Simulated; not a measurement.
# Cl4Te2Ag2S2, PBE: a self-consistent calculation at fixed positions

Program: an electronic-structure code (development build), plane waves with its own PAW datasets. The cell is a known structure type with other elements put in, then strained and with its atoms displaced. It was generated, and needn't be a real material.

## Input

Lengths are in Å, energies in eV and positions fractional. Keys for the starting density, mixing and convergence are left out.

```yaml
crystal:
  lattice:
    - [4.080384, -0.087599, -0.037124]
    - [2.191432, -7.181063, 0.081771]
    - [0.082494, 0.129134, -9.064811]
  atoms:
    - { symbol: Cl, position: [0.347342, 0.339068, 0.435456] }
    - { symbol: Cl, position: [0.640562, 0.676989, 0.934994] }
    - { symbol: Cl, position: [0.562663, 0.713277, 0.549936] }
    - { symbol: Cl, position: [0.268451, 0.351331, 0.049014] }
    - { symbol: Te, position: [0.240042, 0.447188, 0.757142] }
    - { symbol: Te, position: [0.71088, 0.569361, 0.252087] }
    - { symbol: Ag, position: [0.006883, 0.99109, 0.475387] }
    - { symbol: Ag, position: [0.936606, 0.015196, 0.015403] }
    - { symbol: S, position: [0.005538, 0.144342, 0.737872] }
    - { symbol: S, position: [0.113139, 0.813633, 0.25784] }
kpoints:
  mp_grid: { grid: [5, 3, 2], shift: [0.0, 0.0, 0.0] }
magnetization:
  spin_polarized: false
scf:
  occupations: { method: fermi_dirac }
  lower_state_search: "off"
hamiltonian:
  pseudopotentials: { kind: paw }
  xc: pbe
basis:
  ecutwfc: 420
```

## Result

- Free energy: -35263.5165 eV per cell, -3526.3516 eV per atom (its zero depends on the PAW datasets)
- Energy extrapolated to zero smearing: -35263.4131 eV per cell
- Valence electrons: 110
- k-points at the start of the run: 16
- Spin: not polarised

Electrons near each atom are the smooth valence density's integral over a sphere (radii in Å: Cl 1.28, Te 1.40, Ag 1.40, S 1.32). The spheres may overlap, only waves up to 11 Å⁻¹ are summed, and the values aren't ionic charges.

| Atom | Electrons |
|---|---|
| Cl 1 | 6.09 |
| Cl 2 | 6.10 |
| Cl 3 | 6.12 |
| Cl 4 | 6.13 |
| Te 5 | 13.67 |
| Te 6 | 13.74 |
| Ag 7 | 17.98 |
| Ag 8 | 17.78 |
| S 9 | 5.05 |
| S 10 | 5.29 |

Long-wave Fourier components of the smooth valence density, as its integral over the cell times exp(-iG·r), in electrons:

| h k l | d, Å | Re | Im |
|---|---|---|---|
| 0 0 1 | 9.061 | -0.12 | -4.42 |
| 0 1 0 | 7.130 | 2.70 | 2.71 |
| 0 1 -1 | 5.684 | -13.0 | -0.46 |
| 0 1 1 | 5.526 | 8.60 | -5.94 |
| 0 0 2 | 4.530 | 13.4 | 4.45 |
| 1 1 0 | 3.965 | 20.0 | 1.13 |
| 1 0 0 | 3.876 | 22.0 | -0.74 |
| 0 1 -2 | 3.875 | 39.7 | -0.58 |
| 0 1 2 | 3.775 | 37.8 | -2.09 |
| 1 1 1 | 3.647 | -13.6 | -1.65 |
| 1 1 -1 | 3.619 | 6.80 | 10.2 |
| 1 0 1 | 3.598 | 16.4 | 5.60 |
| 0 2 0 | 3.565 | 30.0 | -0.86 |
| 1 0 -1 | 3.531 | -12.7 | 6.80 |

This state isn't known to be the ground state.
